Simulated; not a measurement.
# Be9O9, PBEsol +U: a self-consistent calculation at fixed positions

Program: an electronic-structure code (development build), plane waves with its own PAW datasets. The cell is a slab in vacuum. It was generated, and needn't be a real material.

## Input

Lengths are in Å, energies in eV and positions fractional. Keys for the starting density, mixing and convergence are left out.

```yaml
crystal:
  lattice:
    - [7.96206275, 0.0, 0.0]
    - [-3.98103137, 6.89534861, 0.0]
    - [0.0, 0.0, 12.0]
  atoms:
    - { symbol: Be, position: [0.010114142, 0.005057071, 0.5] }
    - { symbol: Be, position: [0.0, 0.333333333, 0.5] }
    - { symbol: Be, position: [0.0, 0.666666667, 0.5] }
    - { symbol: Be, position: [0.333333333, 0.0, 0.5] }
    - { symbol: Be, position: [0.333333333, 0.333333333, 0.5] }
    - { symbol: Be, position: [0.333333333, 0.666666667, 0.5] }
    - { symbol: Be, position: [0.661609596, 0.005057071, 0.5] }
    - { symbol: Be, position: [0.666666667, 0.333333333, 0.5] }
    - { symbol: Be, position: [0.661609596, 0.656552525, 0.5] }
    - { symbol: O, position: [0.111111111, 0.222222222, 0.5] }
    - { symbol: O, position: [0.111111111, 0.555555556, 0.5] }
    - { symbol: O, position: [0.111111111, 0.888888889, 0.5] }
    - { symbol: O, position: [0.444444444, 0.222222222, 0.5] }
    - { symbol: O, position: [0.444444444, 0.555555556, 0.5] }
    - { symbol: O, position: [0.444444444, 0.888888889, 0.5] }
    - { symbol: O, position: [0.777777778, 0.222222222, 0.5] }
    - { symbol: O, position: [0.777777778, 0.555555556, 0.5] }
    - { symbol: O, position: [0.777777778, 0.888888889, 0.5], spin: 1.0 }
kpoints:
  mp_grid: { grid: [3, 3, 1], shift: [0.0, 0.0, 0.0] }
magnetization:
  spin_polarized: true
scf:
  occupations: { method: gaussian, width: 0.0306 }
hamiltonian:
  pseudopotentials: { kind: paw }
  xc: pbesol
  hubbard:
    projectors: all-electron-ortho-atomic
    sites: [{ species: O, l: p, u_eff: 6.91 }]
basis:
  ecutwfc: 420
total_charge: 1
```

## Result

- Free energy: -5868.0625 eV per cell, -326.0035 eV per atom (its zero depends on the PAW datasets)
- Energy extrapolated to zero smearing: -5868.0625 eV per cell
- Valence electrons: 71
- k-points at the start of the run: 3
- Spin: collinear
- Total spin moment of the cell: about 1.0 μB

Electrons near each atom are the smooth valence density's integral over a sphere (radii in Å: Be 1.31, O 0.95). The spheres may overlap, only waves up to 11 Å⁻¹ are summed, and the values aren't ionic charges. The spin moments are the program's own, from other spheres that don't overlap.

| Atom | Electrons | Spin moment, μB |
|---|---|---|
| Be 1 | 4.83 | 0.00 |
| Be 2 | 4.82 | 0.00 |
| Be 3 | 4.82 | 0.00 |
| Be 4 | 4.81 | 0.00 |
| Be 5 | 4.81 | 0.00 |
| Be 6 | 4.82 | 0.00 |
| Be 7 | 4.83 | 0.00 |
| Be 8 | 4.81 | 0.00 |
| Be 9 | 4.83 | 0.00 |
| O 10 | 6.00 | 0.00 |
| O 11 | 5.99 | 0.00 |
| O 12 | 6.00 | 0.00 |
| O 13 | 5.99 | 0.00 |
| O 14 | 6.00 | 0.00 |
| O 15 | 6.00 | 0.00 |
| O 16 | 6.00 | 0.00 |
| O 17 | 6.00 | 0.00 |
| O 18 | 5.61 | 0.66 |

Long-wave Fourier components of the smooth valence density, as its integral over the cell times exp(-iG·r), in electrons:

| h k l | d, Å | Re | Im |
|---|---|---|---|
| 0 0 1 | 12.000 | -68.9 | 0.00 |
| 0 1 0 | 6.895 | -0.45 | -0.44 |
| 1 0 0 | 6.895 | -0.15 | -0.61 |
| 1 -1 0 | 6.895 | -0.45 | -0.44 |
| 0 0 2 | 6.000 | 63.4 | 0.00 |
| 0 1 1 | 5.979 | 0.41 | 0.40 |
| 0 1 -1 | 5.979 | 0.41 | 0.40 |
| 1 0 1 | 5.979 | 0.14 | 0.55 |
| 1 0 -1 | 5.979 | 0.14 | 0.55 |
| 1 -1 1 | 5.979 | 0.41 | 0.40 |
| 1 -1 -1 | 5.979 | 0.41 | 0.40 |
| 0 1 2 | 4.526 | -0.30 | -0.31 |
| 0 1 -2 | 4.526 | -0.30 | -0.31 |
| 1 0 2 | 4.526 | -0.11 | -0.41 |

This state isn't known to be the ground state.
